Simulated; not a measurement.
# Sb18Cu6Hf12, r2SCAN: a self-consistent calculation at fixed positions

Program: an electronic-structure code (development build), plane waves with its own PAW datasets. The cell is a slab in vacuum. It was generated, and needn't be a real material.

## Input

Lengths are in Å, energies in eV and positions fractional. Keys for the starting density, mixing and convergence are left out.

```yaml
crystal:
  lattice:
    - [4.067681, 0.0, 0.0]
    - [-0.390594, -8.42171, 0.0]
    - [0.0, 0.0, 37.92103685]
  atoms:
    - { symbol: Sb, position: [0.528125, 0.974854, 0.27270981] }
    - { symbol: Sb, position: [0.45955, 0.977929, 0.37119038] }
    - { symbol: Sb, position: [0.460408, 0.923603, 0.47782443] }
    - { symbol: Sb, position: [0.520233, 0.875856, 0.57453786] }
    - { symbol: Sb, position: [0.479356, 0.895378, 0.67236574] }
    - { symbol: Sb, position: [0.464073, 0.847123, 0.77468002] }
    - { symbol: Cu, position: [0.024605, 0.993012, 0.22946529] }
    - { symbol: Cu, position: [0.024369, 0.970221, 0.32210111] }
    - { symbol: Cu, position: [0.999748, 0.965405, 0.4218567] }
    - { symbol: Cu, position: [0.95291, 0.920001, 0.52679999] }
    - { symbol: Cu, position: [0.965309, 0.914706, 0.62305081] }
    - { symbol: Cu, position: [0.963278, 0.864525, 0.72551785] }
    - { symbol: Hf, position: [0.053629, 0.718758, 0.27482325] }
    - { symbol: Hf, position: [0.037361, 0.701368, 0.37699086] }
    - { symbol: Hf, position: [0.974707, 0.667257, 0.47740261] }
    - { symbol: Hf, position: [0.998322, 0.682968, 0.57410215] }
    - { symbol: Hf, position: [0.996777, 0.600136, 0.67447398] }
    - { symbol: Hf, position: [0.902095, 0.587636, 0.77585001] }
    - { symbol: Hf, position: [0.470314, 0.241936, 0.22758358] }
    - { symbol: Hf, position: [0.507914, 0.236477, 0.32243961] }
    - { symbol: Hf, position: [0.422236, 0.201622, 0.42820659] }
    - { symbol: Hf, position: [0.461043, 0.185799, 0.52482194] }
    - { symbol: Hf, position: [0.406864, 0.175569, 0.62552358] }
    - { symbol: Hf, position: [0.416412, 0.125595, 0.72292269] }
    - { symbol: Sb, position: [0.975745, 0.341982, 0.27108414] }
    - { symbol: Sb, position: [0.041331, 0.349113, 0.37522198] }
    - { symbol: Sb, position: [0.02055, 0.319972, 0.47040002] }
    - { symbol: Sb, position: [0.979144, 0.313814, 0.57346855] }
    - { symbol: Sb, position: [0.947164, 0.26841, 0.67826516] }
    - { symbol: Sb, position: [0.995882, 0.23209, 0.76770695] }
    - { symbol: Sb, position: [0.497943, 0.613508, 0.22414999] }
    - { symbol: Sb, position: [0.465182, 0.581628, 0.32274166] }
    - { symbol: Sb, position: [0.472709, 0.565242, 0.4246619] }
    - { symbol: Sb, position: [0.435891, 0.550039, 0.52219727] }
    - { symbol: Sb, position: [0.470023, 0.490598, 0.62141733] }
    - { symbol: Sb, position: [0.412009, 0.494392, 0.72394253] }
kpoints:
  mp_grid: { grid: [5, 2, 1], shift: [0.0, 0.0, 0.0] }
magnetization:
  spin_polarized: false
scf:
  occupations: { method: gaussian, width: 0.0531 }
  lower_state_search: "off"
hamiltonian:
  pseudopotentials: { kind: paw }
  xc: r2scan
efield:
  axis: 3
  dipole_correction: true
basis:
  ecutwfc: 500
```

## Result

- Free energy: -345569.6395 eV per cell, -9599.1567 eV per atom (its zero depends on the PAW datasets)
- Energy extrapolated to zero smearing: -345569.6248 eV per cell
- Valence electrons: 696
- k-points at the start of the run: 6
- Spin: not polarised

Electrons near each atom are the smooth valence density's integral over a sphere (radii in Å: Sb 1.40, Cu 1.40, Hf 1.40). The spheres may overlap, only waves up to 11 Å⁻¹ are summed, and the values aren't ionic charges.

| Atom | Electrons |
|---|---|
| Sb 1 | 13.40 |
| Sb 2 | 13.33 |
| Sb 3 | 13.29 |
| Sb 4 | 13.49 |
| Sb 5 | 13.24 |
| Sb 6 | 13.13 |
| Cu 7 | 18.47 |
| Cu 8 | 18.57 |
| Cu 9 | 18.52 |
| Cu 10 | 18.66 |
| Cu 11 | 18.59 |
| Cu 12 | 18.46 |
| Hf 13 | 23.97 |
| Hf 14 | 23.89 |
| Hf 15 | 23.99 |
| Hf 16 | 24.15 |
| Hf 17 | 23.91 |
| Hf 18 | 23.78 |
| Hf 19 | 23.88 |
| Hf 20 | 23.95 |
| Hf 21 | 24.12 |
| Hf 22 | 23.85 |
| Hf 23 | 23.97 |
| Hf 24 | 24.11 |
| Sb 25 | 13.33 |
| Sb 26 | 13.26 |
| Sb 27 | 13.39 |
| Sb 28 | 13.26 |
| Sb 29 | 13.37 |
| Sb 30 | 13.23 |
| Sb 31 | 13.11 |
| Sb 32 | 13.29 |
| Sb 33 | 13.28 |
| Sb 34 | 13.33 |
| Sb 35 | 13.33 |
| Sb 36 | 13.30 |

Long-wave Fourier components of the smooth valence density, as its integral over the cell times exp(-iG·r), in electrons:

| h k l | d, Å | Re | Im |
|---|---|---|---|
| 0 0 1 | 37.921 | -352 | -2.98 |
| 0 0 2 | 18.960 | -110 | -3.81 |
| 0 0 3 | 12.640 | 73.0 | 7.42 |
| 0 0 4 | 9.480 | 98.2 | 0.72 |
| 0 1 0 | 8.422 | 36.9 | 13.1 |
| 0 1 1 | 8.221 | -41.6 | -27.7 |
| 0 1 -1 | 8.221 | -3.87 | 6.67 |
| 0 1 2 | 7.697 | -6.82 | 5.33 |
| 0 1 -2 | 7.697 | -1.53 | 9.73 |
| 0 0 5 | 7.584 | -8.27 | -4.52 |
| 0 1 3 | 7.009 | 16.0 | 6.22 |
| 0 1 -3 | 7.009 | 6.76 | -19.5 |
| 0 0 6 | 6.320 | -70.2 | -2.73 |
| 0 1 4 | 6.296 | 29.9 | 8.06 |

This state isn't known to be the ground state.
